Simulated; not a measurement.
# S6P2Bi2, revPBE: a self-consistent calculation at fixed positions

Program: an electronic-structure code (development build), plane waves with its own PAW datasets. The cell is a known structure type with other elements put in, at an estimated volume, with no exact symmetry. It was generated, and needn't be a real material.

## Input

Lengths are in Å, energies in eV and positions fractional. Keys for the starting density, mixing and convergence are left out.

```yaml
crystal:
  lattice:
    - [0.01321062, 6.9533341, -0.12166043]
    - [3.99168358, -3.54866833, 4.74052261]
    - [4.06566527, 3.56387328, -4.79396956]
  atoms:
    - { symbol: S, position: [0.505011, 0.302595, 0.302195] }
    - { symbol: S, position: [0.49831, 0.696568, 0.698496] }
    - { symbol: P, position: [0.335691, 0.339524, 0.665243] }
    - { symbol: P, position: [0.665542, 0.654468, 0.332448] }
    - { symbol: Bi, position: [0.995172, 0.731565, 0.729435] }
    - { symbol: Bi, position: [0.001472, 0.268906, 0.254243] }
    - { symbol: S, position: [0.462392, 0.216994, 0.774171] }
    - { symbol: S, position: [0.978793, 0.220386, 0.782809] }
    - { symbol: S, position: [0.542851, 0.781947, 0.217631] }
    - { symbol: S, position: [0.013353, 0.773556, 0.220907] }
kpoints:
  mp_grid: { grid: [3, 3, 3], shift: [0.0, 0.0, 0.0] }
magnetization:
  spin_polarized: false
scf:
  occupations: { method: fermi_dirac }
  lower_state_search: "off"
hamiltonian:
  pseudopotentials: { kind: paw }
  xc: revpbe
basis:
  ecutwfc: 420
```

## Result

- Free energy: -31757.4507 eV per cell, -3175.7451 eV per atom (its zero depends on the PAW datasets)
- Energy extrapolated to zero smearing: -31757.3282 eV per cell
- Valence electrons: 76
- k-points at the start of the run: 14
- Spin: not polarised

Electrons near each atom are the smooth valence density's integral over a sphere (radii in Å: S 1.32, P 1.39, Bi 1.40). The spheres may overlap, only waves up to 11 Å⁻¹ are summed, and the values aren't ionic charges.

| Atom | Electrons |
|---|---|
| S 1 | 5.39 |
| S 2 | 5.35 |
| P 3 | 5.37 |
| P 4 | 5.43 |
| Bi 5 | 12.52 |
| Bi 6 | 12.52 |
| S 7 | 5.33 |
| S 8 | 5.42 |
| S 9 | 5.29 |
| S 10 | 5.49 |

Long-wave Fourier components of the smooth valence density, as its integral over the cell times exp(-iG·r), in electrons:

| h k l | d, Å | Re | Im |
|---|---|---|---|
| 0 0 1 | 6.159 | -5.27 | -0.10 |
| 0 1 0 | 6.081 | -6.66 | -0.03 |
| 1 -1 1 | 5.684 | 11.1 | 1.85 |
| 1 0 0 | 5.501 | 11.4 | 0.75 |
| 1 0 1 | 5.272 | 9.18 | -0.15 |
| 1 -1 0 | 5.254 | 8.37 | -0.23 |
| 0 1 -1 | 4.704 | 11.8 | -1.23 |
| 0 1 1 | 4.028 | -5.03 | -0.57 |
| 1 -1 2 | 3.572 | -1.85 | -0.03 |
| 1 -2 1 | 3.535 | -2.78 | -0.05 |
| 2 -1 1 | 3.475 | 15.5 | 1.02 |
| 1 0 -1 | 3.474 | -2.08 | 0.23 |
| 1 1 0 | 3.451 | -3.25 | 0.04 |
| 1 0 2 | 3.303 | -13.7 | -1.79 |

This state isn't known to be the ground state.
